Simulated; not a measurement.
# As4Sc4, PBE: a self-consistent calculation at fixed positions

Program: an electronic-structure code (development build), plane waves with its own PAW datasets. The cell is strained, with displaced atoms. It was generated, and needn't be a real material.

## Input

Lengths are in Å, energies in eV and positions fractional. Keys for the starting density, mixing and convergence are left out.

```yaml
crystal:
  lattice:
    - [-2.834878, 5.641217, 2.832996]
    - [2.784235, -2.82997, 5.634072]
    - [2.777477, 2.798169, -0.012521]
  atoms:
    - { symbol: As, position: [0.227628, 0.375887, 0.869413] }
    - { symbol: As, position: [0.216761, 0.841123, 0.344979] }
    - { symbol: As, position: [0.747692, 0.115804, 0.640133] }
    - { symbol: As, position: [0.745818, 0.589335, 0.085373] }
    - { symbol: Sc, position: [0.992234, 0.009251, 0.023264] }
    - { symbol: Sc, position: [0.999212, 0.462485, 0.511015] }
    - { symbol: Sc, position: [0.513588, 0.766048, 0.741851] }
    - { symbol: Sc, position: [0.512075, 0.256513, 0.215698] }
kpoints:
  mp_grid: { grid: [3, 3, 5], shift: [0.0, 0.5, 0.0] }
magnetization:
  spin_polarized: false
scf:
  occupations: { method: fermi_dirac, width: 0.0844 }
  lower_state_search: "off"
hamiltonian:
  pseudopotentials: { kind: paw }
  xc: pbe
basis:
  ecutwfc: 420
```

## Result

- Free energy: -27977.6152 eV per cell, -3497.2019 eV per atom (its zero depends on the PAW datasets)
- Energy extrapolated to zero smearing: -27977.6001 eV per cell
- Valence electrons: 104
- k-points at the start of the run: 23
- Spin: not polarised

Electrons near each atom are the smooth valence density's integral over a sphere (radii in Å: As 1.40, Sc 1.40). The spheres may overlap, only waves up to 11 Å⁻¹ are summed, and the values aren't ionic charges.

| Atom | Electrons |
|---|---|
| As 1 | 14.23 |
| As 2 | 14.11 |
| As 3 | 14.32 |
| As 4 | 14.19 |
| Sc 5 | 9.48 |
| Sc 6 | 9.62 |
| Sc 7 | 9.41 |
| Sc 8 | 9.46 |

Long-wave Fourier components of the smooth valence density, as its integral over the cell times exp(-iG·r), in electrons:

| h k l | d, Å | Re | Im |
|---|---|---|---|
| 0 1 0 | 6.792 | -2.92 | -2.77 |
| 1 0 0 | 6.529 | 4.28 | 2.43 |
| 1 -1 0 | 5.166 | -3.32 | 2.96 |
| 1 1 0 | 4.351 | 3.15 | -0.17 |
| 1 0 1 | 3.777 | -5.76 | 0.06 |
| 0 0 1 | 3.772 | 5.13 | 1.50 |
| 0 2 0 | 3.396 | 1.04 | 4.50 |
| 1 -1 1 | 3.385 | -5.09 | -4.34 |
| 0 1 1 | 3.356 | -0.06 | -1.42 |
| 2 0 0 | 3.264 | -14.7 | -9.69 |
| 1 -2 0 | 3.247 | -15.3 | 5.04 |
| 0 1 -1 | 3.242 | -16.3 | -1.30 |
| 1 1 1 | 3.223 | -12.7 | -12.9 |
| 2 -1 0 | 3.159 | 1.73 | 2.08 |

This state isn't known to be the ground state.
